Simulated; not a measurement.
# Pt6B2Pr2, PBE: a self-consistent calculation at fixed positions

Program: an electronic-structure code (development build), plane waves with its own PAW datasets. The cell is strained, with displaced atoms. It was generated, and needn't be a real material.

## Input

Lengths are in Å, energies in eV and positions fractional. Keys for the starting density, mixing and convergence are left out.

```yaml
crystal:
  lattice:
    - [3.964775, 0.021325, -4.98182]
    - [0.024708, 3.935542, 0.002671]
    - [3.942204, 0.028092, 4.964002]
  atoms:
    - { symbol: Pt, position: [0.249433, 0.485223, 0.744516] }
    - { symbol: Pt, position: [0.751763, 0.50956, 0.247544] }
    - { symbol: Pt, position: [0.002314, 4.0e-06, 0.513087] }
    - { symbol: Pt, position: [0.50246, 0.009858, 0.999017] }
    - { symbol: B, position: [0.414227, 0.516092, 0.083889] }
    - { symbol: B, position: [0.909782, 0.507473, 0.571467] }
    - { symbol: Pr, position: [0.999501, 0.005599, 0.995491] }
    - { symbol: Pr, position: [0.503292, 0.008493, 0.491806] }
    - { symbol: Pt, position: [0.204003, 0.511447, 0.304739] }
    - { symbol: Pt, position: [0.701851, 0.504373, 0.803094] }
kpoints:
  mp_grid: { grid: [3, 5, 3], shift: [0.5, 0.5, 0.0] }
magnetization:
  spin_polarized: false
scf:
  occupations: { method: fermi_dirac }
  lower_state_search: "off"
hamiltonian:
  pseudopotentials: { kind: paw }
  xc: pbe
basis:
  ecutwfc: 420
```

## Result

- Free energy: -89326.2355 eV per cell, -8932.6236 eV per atom (its zero depends on the PAW datasets)
- Energy extrapolated to zero smearing: -89325.8164 eV per cell
- Valence electrons: 140
- k-points at the start of the run: 23
- Spin: not polarised

Electrons near each atom are the smooth valence density's integral over a sphere (radii in Å: Pt 1.40, B 1.15, Pr 1.40). The spheres may overlap, only waves up to 11 Å⁻¹ are summed, and the values aren't ionic charges.

| Atom | Electrons |
|---|---|
| Pt 1 | 17.26 |
| Pt 2 | 17.29 |
| Pt 3 | 17.30 |
| Pt 4 | 17.27 |
| B 5 | 3.21 |
| B 6 | 3.31 |
| Pr 7 | 10.58 |
| Pr 8 | 10.58 |
| Pt 9 | 17.30 |
| Pt 10 | 17.29 |

Long-wave Fourier components of the smooth valence density, as its integral over the cell times exp(-iG·r), in electrons:

| h k l | d, Å | Re | Im |
|---|---|---|---|
| 1 0 0 | 6.203 | -0.01 | 0.26 |
| 0 0 1 | 6.176 | -0.48 | 1.04 |
| 1 0 -1 | 4.973 | -19.0 | 12.9 |
| 1 0 1 | 3.953 | -14.8 | 3.36 |
| 0 1 0 | 3.935 | -14.8 | -0.34 |
| 1 1 0 | 3.337 | -1.22 | 1.04 |
| 0 1 1 | 3.335 | 2.79 | 0.30 |
| 1 -1 0 | 3.310 | 1.27 | -0.81 |
| 0 1 -1 | 3.303 | -1.92 | -1.65 |
| 2 0 0 | 3.101 | -5.79 | -10.5 |
| 1 -1 -1 | 3.088 | -4.63 | -13.7 |
| 0 0 2 | 3.088 | -4.50 | 9.67 |
| 1 1 -1 | 3.084 | -5.57 | -11.0 |
| 2 0 -1 | 3.062 | -0.22 | -0.74 |

This state isn't known to be the ground state.
